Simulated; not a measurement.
# Tm2Si2O7, r2SCAN: a self-consistent calculation at fixed positions

Program: an electronic-structure code (development build), plane waves with its own PAW datasets. The cell is strained, with displaced atoms. It was generated, and needn't be a real material.

## Input

Lengths are in Å, energies in eV and positions fractional. Keys for the starting density, mixing and convergence are left out.

```yaml
crystal:
  lattice:
    - [3.373903, 4.419662, 0.016184]
    - [3.373003, -4.418973, -0.016844]
    - [0.948345, -0.016943, -4.558767]
  atoms:
    - { symbol: Tm, position: [0.678362, 0.278134, 0.493226] }
    - { symbol: Tm, position: [0.317562, 0.683521, 0.505134] }
    - { symbol: Si, position: [0.226038, 0.205849, 0.070962] }
    - { symbol: Si, position: [0.754112, 0.795205, 0.912383] }
    - { symbol: O, position: [0.372377, 0.366538, 0.758095] }
    - { symbol: O, position: [0.633679, 0.615461, 0.217011] }
    - { symbol: O, position: [0.992579, 0.98371, 0.997326] }
    - { symbol: O, position: [0.368718, 0.083612, 0.278504] }
    - { symbol: O, position: [0.919876, 0.618622, 0.746219] }
    - { symbol: O, position: [0.599877, 0.918452, 0.748096] }
    - { symbol: O, position: [0.070892, 0.384121, 0.243579] }
kpoints:
  mp_grid: { grid: [4, 4, 4], shift: [0.5, 0.0, 0.5] }
magnetization:
  spin_polarized: false
scf:
  occupations: { method: fermi_dirac, width: 0.0896 }
  lower_state_search: standard
hamiltonian:
  pseudopotentials: { kind: paw }
  xc: r2scan
basis:
  ecutwfc: 500
```

## Result

- Free energy: -31117.1522 eV per cell, -2828.8320 eV per atom (its zero depends on the PAW datasets)
- Energy extrapolated to zero smearing: -31116.8494 eV per cell
- Valence electrons: 96
- k-points at the start of the run: 32
- Spin: not polarised

Electrons near each atom are the smooth valence density's integral over a sphere (radii in Å: Tm 1.40, Si 1.40, O 0.95). The spheres may overlap, only waves up to 11 Å⁻¹ are summed, and the values aren't ionic charges.

| Atom | Electrons |
|---|---|
| Tm 1 | 21.01 |
| Tm 2 | 20.94 |
| Si 3 | 7.52 |
| Si 4 | 8.26 |
| O 5 | 5.97 |
| O 6 | 5.94 |
| O 7 | 6.04 |
| O 8 | 5.99 |
| O 9 | 5.77 |
| O 10 | 6.07 |
| O 11 | 5.81 |

Long-wave Fourier components of the smooth valence density, as its integral over the cell times exp(-iG·r), in electrons:

| h k l | d, Å | Re | Im |
|---|---|---|---|
| 1 0 0 | 5.295 | -16.5 | -0.32 |
| 0 1 0 | 5.287 | -11.2 | -1.23 |
| 0 0 1 | 4.559 | -28.2 | 0.24 |
| 1 -1 0 | 4.419 | -14.7 | 1.53 |
| 0 1 1 | 3.780 | 6.69 | 2.95 |
| 1 0 1 | 3.763 | 15.8 | 0.53 |
| 1 1 0 | 3.303 | 15.8 | 3.84 |
| 1 0 -1 | 3.212 | 22.3 | 2.30 |
| 0 1 -1 | 3.197 | 19.5 | 1.75 |
| 1 -1 -1 | 3.185 | 33.2 | -1.64 |
| 1 -1 1 | 3.161 | 30.3 | -1.92 |
| 1 1 1 | 2.978 | -40.2 | -4.84 |
| 2 -1 0 | 2.692 | 23.3 | -2.72 |
| 1 -2 0 | 2.689 | 21.6 | -5.47 |

This state isn't known to be the ground state.
